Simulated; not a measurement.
# F6CuSn, r2SCAN: a self-consistent calculation at fixed positions

Program: an electronic-structure code (development build), plane waves with its own PAW datasets. The cell matches entry 1537437 of the Crystallography Open Database, at 0.981 times its volume per atom.

## Input

Lengths are in Å, energies in eV and positions fractional. Keys for the starting density, mixing and convergence are left out.

```yaml
crystal:
  lattice:
    - [2.54853482, 1.47139385, 4.57709899]
    - [-2.54853482, 1.47139385, 4.57709899]
    - [0.0, -2.94279763, 4.57709899]
  atoms:
    - { symbol: F, position: [0.421, 0.809, 0.019], spin: 0.0 }
    - { symbol: F, position: [0.019, 0.421, 0.809], spin: 0.0 }
    - { symbol: F, position: [0.809, 0.019, 0.421], spin: 0.0 }
    - { symbol: F, position: [0.579, 0.191, 0.981], spin: 0.0 }
    - { symbol: F, position: [0.981, 0.579, 0.191], spin: 0.0 }
    - { symbol: F, position: [0.191, 0.981, 0.579], spin: 0.0 }
    - { symbol: Cu, position: [0.5, 0.5, 0.5], spin: 1.0 }
    - { symbol: Sn, position: [0.0, 0.0, 0.0], spin: 0.0 }
kpoints:
  mp_grid: { grid: [4, 4, 4], shift: [0.0, 0.0, 0.0] }
magnetization:
  spin_polarized: true
scf:
  occupations: { method: fermi_dirac }
hamiltonian:
  pseudopotentials: { kind: paw }
  xc: r2scan
basis:
  ecutwfc: 500
```

## Result

- Free energy: -17527.7711 eV per cell, -2190.9714 eV per atom (its zero depends on the PAW datasets)
- Energy extrapolated to zero smearing: -17527.7026 eV per cell
- Valence electrons: 75
- k-points at the start of the run: 14
- Spin: collinear
- Total spin moment of the cell: about 1.0 μB

Electrons near each atom are the smooth valence density's integral over a sphere (radii in Å: F 0.96, Cu 1.40, Sn 1.40). The spheres may overlap, only waves up to 11 Å⁻¹ are summed, and the values aren't ionic charges. The spin moments are the program's own, from other spheres that don't overlap.

| Atom | Electrons | Spin moment, μB |
|---|---|---|
| F 1 | 6.74 | 0.04 |
| F 2 | 6.74 | 0.04 |
| F 3 | 6.74 | 0.04 |
| F 4 | 6.74 | 0.04 |
| F 5 | 6.74 | 0.04 |
| F 6 | 6.74 | 0.04 |
| Cu 7 | 17.56 | 0.75 |
| Sn 8 | 13.07 | 0.00 |

Long-wave Fourier components of the smooth valence density, as its integral over the cell times exp(-iG·r), in electrons:

| h k l | d, Å | Re | Im |
|---|---|---|---|
| 1 1 1 | 4.577 | -5.76 | 0.00 |
| 0 1 0 | 4.202 | -0.12 | 0.00 |
| 0 0 1 | 4.202 | -0.12 | 0.00 |
| 1 0 0 | 4.202 | -0.12 | 0.00 |
| 1 1 0 | 3.713 | 20.6 | 0.00 |
| 0 1 1 | 3.713 | 20.6 | 0.00 |
| 1 0 1 | 3.713 | 20.6 | 0.00 |
| 1 2 1 | 2.710 | 24.6 | 0.00 |
| 2 1 1 | 2.710 | 24.6 | 0.00 |
| 1 1 2 | 2.710 | 24.6 | 0.00 |
| 0 1 -1 | 2.549 | 7.10 | 0.00 |
| 1 0 -1 | 2.549 | 7.10 | 0.00 |
| 1 -1 0 | 2.549 | 7.10 | 0.00 |
| 2 2 1 | 2.332 | -10.8 | 0.00 |

A later search on this cell and these settings reached a state 1.8 meV per atom lower, so the state above isn't the ground state.
